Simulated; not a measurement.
# Na6S2O8F2, r2SCAN: a self-consistent calculation at fixed positions

Program: an electronic-structure code (development build), plane waves with its own PAW datasets. The cell is strained, with displaced atoms. It was generated, and needn't be a real material.

## Input

Lengths are in Å, energies in eV and positions fractional. Keys for the starting density, mixing and convergence are left out.

```yaml
crystal:
  lattice:
    - [4.682461, -0.00919, -0.038429]
    - [-0.156268, 4.898534, -0.120992]
    - [-0.370349, -0.561395, 9.766314]
  atoms:
    - { symbol: Na, position: [0.477572, 0.494054, 0.996768] }
    - { symbol: Na, position: [0.496788, 0.485623, 0.494743] }
    - { symbol: Na, position: [0.997605, 0.510344, 0.255785] }
    - { symbol: Na, position: [0.008198, 0.507278, 0.754361] }
    - { symbol: Na, position: [0.507245, 0.986834, 0.235952] }
    - { symbol: Na, position: [0.510394, 0.007279, 0.762131] }
    - { symbol: S, position: [0.505021, 0.50343, 0.260359] }
    - { symbol: S, position: [0.490379, 0.493761, 0.747941] }
    - { symbol: O, position: [0.322014, 0.330734, 0.154888] }
    - { symbol: O, position: [0.312497, 0.320941, 0.666541] }
    - { symbol: O, position: [0.683675, 0.658153, 0.164312] }
    - { symbol: O, position: [0.656222, 0.679062, 0.657951] }
    - { symbol: O, position: [0.327168, 0.66312, 0.330454] }
    - { symbol: O, position: [0.339279, 0.678931, 0.824916] }
    - { symbol: O, position: [0.666898, 0.312324, 0.326144] }
    - { symbol: O, position: [0.667774, 0.326557, 0.835394] }
    - { symbol: F, position: [0.990488, 0.000756, 0.000125] }
    - { symbol: F, position: [0.991751, 0.995819, 0.495523] }
kpoints:
  mp_grid: { grid: [4, 4, 2], shift: [0.5, 0.5, 0.0] }
magnetization:
  spin_polarized: false
scf:
  occupations: { method: fermi_dirac }
  lower_state_search: "off"
hamiltonian:
  pseudopotentials: { kind: paw }
  xc: r2scan
basis:
  ecutwfc: 500
```

## Result

- Free energy: -16904.9695 eV per cell, -939.1650 eV per atom (its zero depends on the PAW datasets)
- Energy extrapolated to zero smearing: -16904.9695 eV per cell
- Valence electrons: 128
- k-points at the start of the run: 16
- Spin: not polarised

Electrons near each atom are the smooth valence density's integral over a sphere (radii in Å: Na 1.40, S 1.32, O 0.95, F 0.96). The spheres may overlap, only waves up to 11 Å⁻¹ are summed, and the values aren't ionic charges.

| Atom | Electrons |
|---|---|
| Na 1 | 9.32 |
| Na 2 | 9.32 |
| Na 3 | 9.94 |
| Na 4 | 9.71 |
| Na 5 | 9.38 |
| Na 6 | 9.70 |
| S 7 | 11.44 |
| S 8 | 11.57 |
| O 9 | 6.06 |
| O 10 | 6.26 |
| O 11 | 6.05 |
| O 12 | 6.01 |
| O 13 | 6.30 |
| O 14 | 6.28 |
| O 15 | 6.19 |
| O 16 | 6.10 |
| F 17 | 6.65 |
| F 18 | 6.65 |

Long-wave Fourier components of the smooth valence density, as the integral over the cell of the density times exp(-iG·r), in electrons:

| h k l | d, Å | Re | Im |
|---|---|---|---|
| 0 0 1 | 9.746 | 1.28 | -0.26 |
| 0 1 0 | 4.883 | -30.2 | -0.25 |
| 0 0 2 | 4.873 | -31.2 | 0.89 |
| 1 0 0 | 4.674 | -30.1 | -0.34 |
| 0 1 -1 | 4.517 | 0.19 | -1.27 |
| 1 0 -1 | 4.297 | -2.41 | 0.34 |
| 0 1 1 | 4.228 | 1.63 | 0.16 |
| 1 0 1 | 4.137 | 0.48 | -1.34 |
| 0 1 -2 | 3.601 | 12.9 | -1.09 |
| 1 0 -2 | 3.459 | 13.2 | -0.59 |
| 1 -1 0 | 3.442 | 12.4 | 2.11 |
| 0 1 2 | 3.315 | 12.6 | -2.55 |
| 1 1 0 | 3.315 | 11.3 | 4.33 |
| 1 0 2 | 3.294 | 11.5 | -0.41 |

This state isn't known to be the ground state.
